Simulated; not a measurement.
# CaTiO3, HSE06: a self-consistent calculation at fixed positions

Program: an electronic-structure code (development build), plane waves with its own PAW datasets. The cell is strained, with displaced atoms. It was generated, and needn't be a real material.

## Input

Lengths are in Å, energies in eV and positions fractional. Keys for the starting density, mixing and convergence are left out.

```yaml
crystal:
  lattice:
    - [3.779057, -0.00956, 0.047543]
    - [-0.00956, 3.914881, 0.057855]
    - [0.047543, 0.057855, 4.001535]
  atoms:
    - { symbol: Ca, position: [0.983317, 0.976236, 0.011055] }
    - { symbol: Ti, position: [0.511765, 0.505561, 0.490062], spin: 1.0 }
    - { symbol: O, position: [0.989893, 0.498807, 0.495882] }
    - { symbol: O, position: [0.481437, 0.005349, 0.492789] }
    - { symbol: O, position: [0.506394, 0.49827, 0.992772] }
kpoints:
  mp_grid: { grid: [3, 3, 3], shift: [0, 0, 0] }
magnetization:
  spin_polarized: true
scf:
  occupations: { method: fermi_dirac }
hamiltonian:
  pseudopotentials: { kind: paw }
  xc: hse06
basis:
  ecutwfc: 420
```

## Result

The hybrid ran on the mesh above. Its free energy and density were then corrected to a 5×5×5 mesh, by adding the change that a PBE run showed between the two meshes.

- Free energy: -6026.5596 eV per cell, -1205.3119 eV per atom (its zero depends on the PAW datasets)
- Valence electrons: 40
- k-points at the start of the run: 14
- Spin: collinear, with every site's spin moment under 0.01 μB

Electrons near each atom are the smooth valence density's integral over a sphere (radii in Å: Ca 1.40, Ti 1.40, O 0.95). The spheres may overlap, only waves up to 11 Å⁻¹ are summed, and the values aren't ionic charges.

| Atom | Electrons |
|---|---|
| Ca 1 | 8.30 |
| Ti 2 | 12.08 |
| O 3 | 5.82 |
| O 4 | 5.76 |
| O 5 | 5.74 |

Long-wave Fourier components of the smooth valence density, as its integral over the cell times exp(-iG·r), in electrons:

| h k l | d, Å | Re | Im |
|---|---|---|---|
| 0 0 1 | 3.999 | -6.96 | -1.16 |
| 0 1 0 | 3.914 | -6.98 | 1.04 |
| 1 0 0 | 3.778 | -6.82 | 1.26 |
| 0 1 1 | 2.839 | 7.67 | 0.46 |
| 1 0 1 | 2.781 | 7.50 | 0.38 |
| 0 1 -1 | 2.757 | 7.35 | 0.90 |
| 1 -1 0 | 2.726 | 7.44 | -1.60 |
| 1 0 -1 | 2.713 | 7.24 | 0.49 |
| 1 1 0 | 2.711 | 7.18 | -0.22 |
| 1 1 1 | 2.284 | 9.47 | 1.93 |
| 1 -1 -1 | 2.255 | 9.41 | 0.81 |
| 1 -1 1 | 2.249 | 9.29 | 0.37 |
| 1 1 -1 | 2.205 | 8.99 | 2.25 |
| 0 0 2 | 2.000 | 17.4 | 0.81 |

This state isn't known to be the ground state. A hybrid can settle in a wrong state on a partly filled d or f shell, so these values are doubtful.
